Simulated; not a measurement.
# Sb3CuTi2, r2SCAN: a self-consistent calculation at fixed positions

Program: an electronic-structure code (development build), plane waves with its own PAW datasets. The cell is a crystal's, with a point defect. It was generated, and needn't be a real material.

## Input

Lengths are in Å, energies in eV and positions fractional. Keys for the starting density, mixing and convergence are left out.

```yaml
crystal:
  lattice:
    - [3.9421, 0.007284, 0.00198]
    - [0.007284, 3.909664, -0.001326]
    - [0.004362, -0.002922, 8.578984]
  atoms:
    - { symbol: Sb, position: [0.992423, 0.404959, 0.352149] }
    - { symbol: Cu, position: [0.571611, 0.006661, 0.569647] }
    - { symbol: Ti, position: [0.00333, 0.379784, 0.712648] }
    - { symbol: Ti, position: [0.539885, 0.987997, 0.255209] }
    - { symbol: Sb, position: [0.45774, 0.477629, 0.998375] }
    - { symbol: Sb, position: [0.947488, 0.977414, 0.998889] }
kpoints:
  mp_grid: { grid: [5, 5, 2], shift: [0.5, 0.5, 0.5] }
magnetization:
  spin_polarized: false
scf:
  occupations: { method: fermi_dirac }
  lower_state_search: "off"
hamiltonian:
  pseudopotentials: { kind: paw }
  xc: r2scan
basis:
  ecutwfc: 500
```

## Result

- Free energy: -31135.2878 eV per cell, -5189.2146 eV per atom (its zero depends on the PAW datasets)
- Energy extrapolated to zero smearing: -31135.1925 eV per cell
- Valence electrons: 88
- k-points at the start of the run: 25
- Spin: not polarised

Electrons near each atom are the smooth valence density's integral over a sphere (radii in Å: Sb 1.40, Cu 1.40, Ti 1.40). The spheres may overlap, only waves up to 11 Å⁻¹ are summed, and the values aren't ionic charges.

| Atom | Electrons |
|---|---|
| Sb 1 | 13.24 |
| Cu 2 | 18.30 |
| Ti 3 | 10.50 |
| Ti 4 | 10.90 |
| Sb 5 | 13.38 |
| Sb 6 | 13.40 |

Long-wave Fourier components of the smooth valence density, as its integral over the cell times exp(-iG·r), in electrons:

| h k l | d, Å | Re | Im |
|---|---|---|---|
| 0 0 1 | 8.579 | -0.17 | -3.44 |
| 0 0 2 | 4.290 | 12.7 | -4.97 |
| 1 0 0 | 3.942 | -3.75 | 10.3 |
| 0 1 0 | 3.910 | 9.64 | -12.1 |
| 1 0 1 | 3.583 | 4.56 | -4.12 |
| 1 0 -1 | 3.581 | 5.06 | -7.62 |
| 0 1 -1 | 3.558 | -9.73 | 5.95 |
| 0 1 1 | 3.557 | -6.23 | 4.72 |
| 1 0 2 | 2.904 | -5.99 | 17.4 |
| 1 0 -2 | 2.901 | -14.5 | -11.9 |
| 0 1 -2 | 2.890 | 6.61 | 20.0 |
| 0 1 2 | 2.889 | 10.6 | -10.4 |
| 0 0 3 | 2.860 | 26.4 | 12.9 |
| 1 1 0 | 2.781 | -15.6 | 5.52 |

This state isn't known to be the ground state.
